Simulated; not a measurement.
# In2Sb2, PBEsol: a self-consistent calculation at fixed positions

Program: an electronic-structure code (development build), plane waves with its own PAW datasets. The cell is strained, with displaced atoms. It was generated, and needn't be a real material.

## Input

Lengths are in Å, energies in eV and positions fractional. Keys for the starting density, mixing and convergence are left out.

```yaml
crystal:
  lattice:
    - [5.400983, -0.120231, 0.131]
    - [-0.12494, 6.00307, -0.014271]
    - [0.071493, -0.007495, 3.136602]
  atoms:
    - { symbol: In, position: [0.033843, 0.020839, 0.062543] }
    - { symbol: In, position: [0.972046, 0.516542, 0.997703] }
    - { symbol: Sb, position: [0.478933, 0.014052, 0.249486] }
    - { symbol: Sb, position: [0.502535, 0.499078, 0.290585] }
kpoints:
  mp_grid: { grid: [4, 3, 6], shift: [0.5, 0.5, 0.5] }
magnetization:
  spin_polarized: false
scf:
  occupations: { method: fermi_dirac }
  lower_state_search: "off"
hamiltonian:
  pseudopotentials: { kind: paw }
  xc: pbesol
basis:
  ecutwfc: 420
```

## Result

- Free energy: -23865.7170 eV per cell, -5966.4292 eV per atom (its zero depends on the PAW datasets)
- Energy extrapolated to zero smearing: -23865.6760 eV per cell
- Valence electrons: 56
- k-points at the start of the run: 36
- Spin: not polarised

Electrons near each atom are the smooth valence density's integral over a sphere (radii in Å: In 1.40, Sb 1.40). The spheres may overlap, only waves up to 11 Å⁻¹ are summed, and the values aren't ionic charges.

| Atom | Electrons |
|---|---|
| In 1 | 11.60 |
| In 2 | 11.53 |
| Sb 3 | 13.21 |
| Sb 4 | 13.14 |

Long-wave Fourier components of the smooth valence density, as its integral over the cell times exp(-iG·r), in electrons:

| h k l | d, Å | Re | Im |
|---|---|---|---|
| 0 1 0 | 5.999 | -0.08 | -1.50 |
| 1 0 0 | 5.393 | -3.68 | -1.82 |
| 1 -1 0 | 4.099 | 0.59 | -5.99 |
| 1 1 0 | 3.928 | -0.51 | -4.33 |
| 0 0 1 | 3.134 | 12.8 | -20.9 |
| 0 2 0 | 2.999 | 32.2 | -4.95 |
| 0 1 -1 | 2.781 | 2.71 | 2.89 |
| 0 1 1 | 2.774 | 0.43 | -3.11 |
| 1 0 1 | 2.767 | 13.7 | 13.5 |
| 2 0 0 | 2.696 | 28.3 | 1.38 |
| 1 -2 0 | 2.670 | -2.63 | 0.63 |
| 1 0 -1 | 2.656 | 16.1 | -13.3 |
| 1 2 0 | 2.575 | -3.17 | -2.80 |
| 1 -1 1 | 2.536 | -4.24 | -4.69 |

This state isn't known to be the ground state.
